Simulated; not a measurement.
# Rb, r2SCAN: a self-consistent calculation at fixed positions

Program: an electronic-structure code (development build), plane waves with its own PAW datasets. The system is an isolated atom, molecule or cluster in a periodic box.

## Input

Lengths are in Å, energies in eV and positions fractional. Keys for the starting density, mixing and convergence are left out.

```yaml
crystal:
  lattice:
    - [10.298316, 0.0, 0.0]
    - [0.0, 10.298316, 0.0]
    - [0.0, 0.0, 10.298316]
  atoms:
    - { symbol: Rb, position: [0.5, 0.5, 0.5], spin: 1.0 }
kpoints:
  mp_grid: { grid: [1, 1, 1], shift: [0.0, 0.0, 0.0] }
magnetization:
  spin_polarized: true
scf:
  occupations: { method: fermi_dirac }
hamiltonian:
  pseudopotentials: { kind: paw }
  xc: r2scan
basis:
  ecutwfc: 500
```

## Result

- Free energy: -3277.3467 eV per cell, -3277.3467 eV per atom (its zero depends on the PAW datasets)
- Energy extrapolated to zero smearing: -3277.3375 eV per cell
- Valence electrons: 9
- k-points at the start of the run: 1
- Spin: collinear
- Total spin moment of the cell: about 1.0 μB

Electrons near each atom are the smooth valence density's integral over a sphere (radii in Å: Rb 1.40). The spheres may overlap, only waves up to 11 Å⁻¹ are summed, and the values aren't ionic charges. The spin moments are the program's own, from other spheres that don't overlap.

| Atom | Electrons | Spin moment, μB |
|---|---|---|
| Rb 1 | 7.43 | 0.87 |

Long-wave Fourier components of the smooth valence density, as its integral over the cell times exp(-iG·r), in electrons:

| h k l | d, Å | Re | Im |
|---|---|---|---|
| 0 0 1 | 10.298 | -8.10 | 0.00 |
| 0 1 0 | 10.298 | -8.10 | 0.00 |
| 1 0 0 | 10.298 | -8.10 | 0.00 |
| 0 1 1 | 7.282 | 7.44 | 0.00 |
| 0 1 -1 | 7.282 | 7.44 | 0.00 |
| 1 0 1 | 7.282 | 7.44 | 0.00 |
| 1 0 -1 | 7.282 | 7.44 | 0.00 |
| 1 1 0 | 7.282 | 7.44 | 0.00 |
| 1 -1 0 | 7.282 | 7.44 | 0.00 |
| 1 1 1 | 5.946 | -6.92 | 0.00 |
| 1 1 -1 | 5.946 | -6.92 | 0.00 |
| 1 -1 1 | 5.946 | -6.92 | 0.00 |
| 1 -1 -1 | 5.946 | -6.92 | 0.00 |
| 0 0 2 | 5.149 | 6.50 | 0.00 |

This state isn't known to be the ground state.
